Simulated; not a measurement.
# Li2Cr2S4, r2SCAN: a self-consistent calculation at fixed positions

Program: an electronic-structure code (development build), plane waves with its own PAW datasets. The cell is a known structure type with other elements put in, at an estimated volume. It was generated, and needn't be a real material.

## Input

Lengths are in Å, energies in eV and positions fractional. Keys for the starting density, mixing and convergence are left out.

```yaml
crystal:
  lattice:
    - [1.71937029, 0.99268213, 6.28590653]
    - [-1.71937029, 2.97803525, 0.0]
    - [1.71937029, 4.96338837, -6.28590653]
  atoms:
    - { symbol: Li, position: [0.0, 0.5, 0.5] }
    - { symbol: Li, position: [0.5, 0.5, 0.0] }
    - { symbol: Cr, position: [0.0, 0.0, 0.0] }
    - { symbol: Cr, position: [0.5, 0.0, 0.5] }
    - { symbol: S, position: [0.0324, 0.2662, 0.2338] }
    - { symbol: S, position: [0.5324, 0.2662, 0.7338] }
    - { symbol: S, position: [0.4676, 0.7338, 0.2662] }
    - { symbol: S, position: [0.9676, 0.7338, 0.7662] }
kpoints:
  mp_grid: { grid: [4, 6, 3], shift: [0.0, 0.0, 0.0] }
magnetization:
  spin_polarized: true
scf:
  occupations: { method: tetrahedron }
hamiltonian:
  pseudopotentials: { kind: paw }
  xc: r2scan
basis:
  ecutwfc: 500
```

## Result

- Free energy: -10808.8342 eV per cell, -1351.1043 eV per atom (its zero depends on the PAW datasets)
- Valence electrons: 58
- k-points at the start of the run: 28
- Spin: collinear
- Total spin moment of the cell: about 6.0 μB

Electrons near each atom are the smooth valence density's integral over a sphere (radii in Å: Li 1.40, Cr 1.40, S 1.32). The spheres may overlap, only waves up to 11 Å⁻¹ are summed, and the values aren't ionic charges. The spin moments are the program's own, from other spheres that don't overlap.

| Atom | Electrons | Spin moment, μB |
|---|---|---|
| Li 1 | 2.49 | 0.00 |
| Li 2 | 2.49 | 0.00 |
| Cr 3 | 13.61 | 2.69 |
| Cr 4 | 13.61 | 2.69 |
| S 5 | 5.55 | -0.03 |
| S 6 | 5.55 | -0.03 |
| S 7 | 5.55 | -0.03 |
| S 8 | 5.55 | -0.03 |

Long-wave Fourier components of the smooth valence density, as the integral over the cell of the density times exp(-iG·r), in electrons:

| h k l | d, Å | Re | Im |
|---|---|---|---|
| 1 0 -1 | 6.286 | 26.1 | 0.00 |
| 2 0 -2 | 3.143 | 13.5 | 0.00 |
| 1 0 1 | 2.942 | 13.9 | 0.00 |
| 0 1 0 | 2.942 | 13.9 | 0.00 |
| 0 1 2 | 2.942 | 13.9 | 0.00 |
| 0 0 2 | 2.840 | 12.0 | 0.00 |
| 1 -1 -1 | 2.840 | 12.0 | 0.00 |
| 1 1 1 | 2.840 | 12.0 | 0.00 |
| 2 0 0 | 2.518 | 26.5 | 0.00 |
| 1 1 -1 | 2.518 | 26.5 | 0.00 |
| 1 -1 -3 | 2.518 | 26.5 | 0.00 |
| 2 -1 -2 | 2.337 | 9.32 | 0.00 |
| 2 1 0 | 2.337 | 9.32 | 0.00 |
| 1 0 -3 | 2.337 | 9.32 | 0.00 |

This state isn't known to be the ground state.
